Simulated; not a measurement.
# Tl2Na6, a composed functional: a self-consistent calculation at fixed positions

Program: an electronic-structure code (development build), plane waves with its own PAW datasets. The cell is a known structure type with other elements put in, at an estimated volume. It was generated, and needn't be a real material.

## Input

Lengths are in Å, energies in eV and positions fractional. Keys for the starting density, mixing and convergence are left out.

```yaml
crystal:
  lattice:
    - [5.42648, 0.0, 0.0]
    - [-2.71324, 4.699473, 0.0]
    - [0.0, 0.0, 9.616862]
  atoms:
    - { symbol: Tl, position: [0.3333, 0.6667, 0.25] }
    - { symbol: Tl, position: [0.6666, 0.3333, 0.75] }
    - { symbol: Na, position: [0.0, 0.0, 0.25] }
    - { symbol: Na, position: [0.0, 0.0, 0.75] }
    - { symbol: Na, position: [0.3333, 0.6667, 0.583] }
    - { symbol: Na, position: [0.6666, 0.3333, 0.083] }
    - { symbol: Na, position: [0.3333, 0.6667, 0.917] }
    - { symbol: Na, position: [0.6667, 0.3334, 0.417] }
kpoints:
  mp_grid: { grid: [4, 4, 2], shift: [0.0, 0.0, 0.5] }
magnetization:
  spin_polarized: false
scf:
  occupations: { method: fermi_dirac }
  lower_state_search: "off"
hamiltonian:
  pseudopotentials: { kind: paw }
  xc: { exchange: { pbe: 0.46, slater: 0.54 }, correlation: pbesol }
basis:
  ecutwfc: 420
```

## Result

- Free energy: -31324.1112 eV per cell, -3915.5139 eV per atom (its zero depends on the PAW datasets)
- Energy extrapolated to zero smearing: -31324.0569 eV per cell
- Valence electrons: 80
- k-points at the start of the run: 16
- Spin: not polarised

Electrons near each atom are the smooth valence density's integral over a sphere (radii in Å: Tl 1.40, Na 1.40). The spheres may overlap, only waves up to 11 Å⁻¹ are summed, and the values aren't ionic charges.

| Atom | Electrons |
|---|---|
| Tl 1 | 11.29 |
| Tl 2 | 11.29 |
| Na 3 | 8.29 |
| Na 4 | 8.29 |
| Na 5 | 8.27 |
| Na 6 | 8.27 |
| Na 7 | 8.27 |
| Na 8 | 8.27 |

Long-wave Fourier components of the smooth valence density, as its integral over the cell times exp(-iG·r), in electrons:

| h k l | d, Å | Re | Im |
|---|---|---|---|
| 0 0 2 | 4.808 | -19.8 | 0.00 |
| 0 1 0 | 4.699 | -9.84 | 0.00 |
| 1 0 0 | 4.699 | -9.84 | -0.01 |
| 1 -1 0 | 4.699 | -9.85 | -0.01 |
| 0 1 1 | 4.222 | 3.12 | 0.00 |
| 0 1 -1 | 4.222 | -3.12 | 0.00 |
| 1 0 1 | 4.222 | -3.12 | 0.00 |
| 1 0 -1 | 4.222 | 3.11 | 0.00 |
| 1 -1 1 | 4.222 | 3.12 | 0.00 |
| 1 -1 -1 | 4.222 | -3.12 | 0.00 |
| 0 1 2 | 3.361 | -13.1 | 0.00 |
| 0 1 -2 | 3.361 | -13.1 | 0.00 |
| 1 0 2 | 3.361 | -13.1 | 0.00 |
| 1 0 -2 | 3.361 | -13.1 | 0.00 |

This state isn't known to be the ground state.
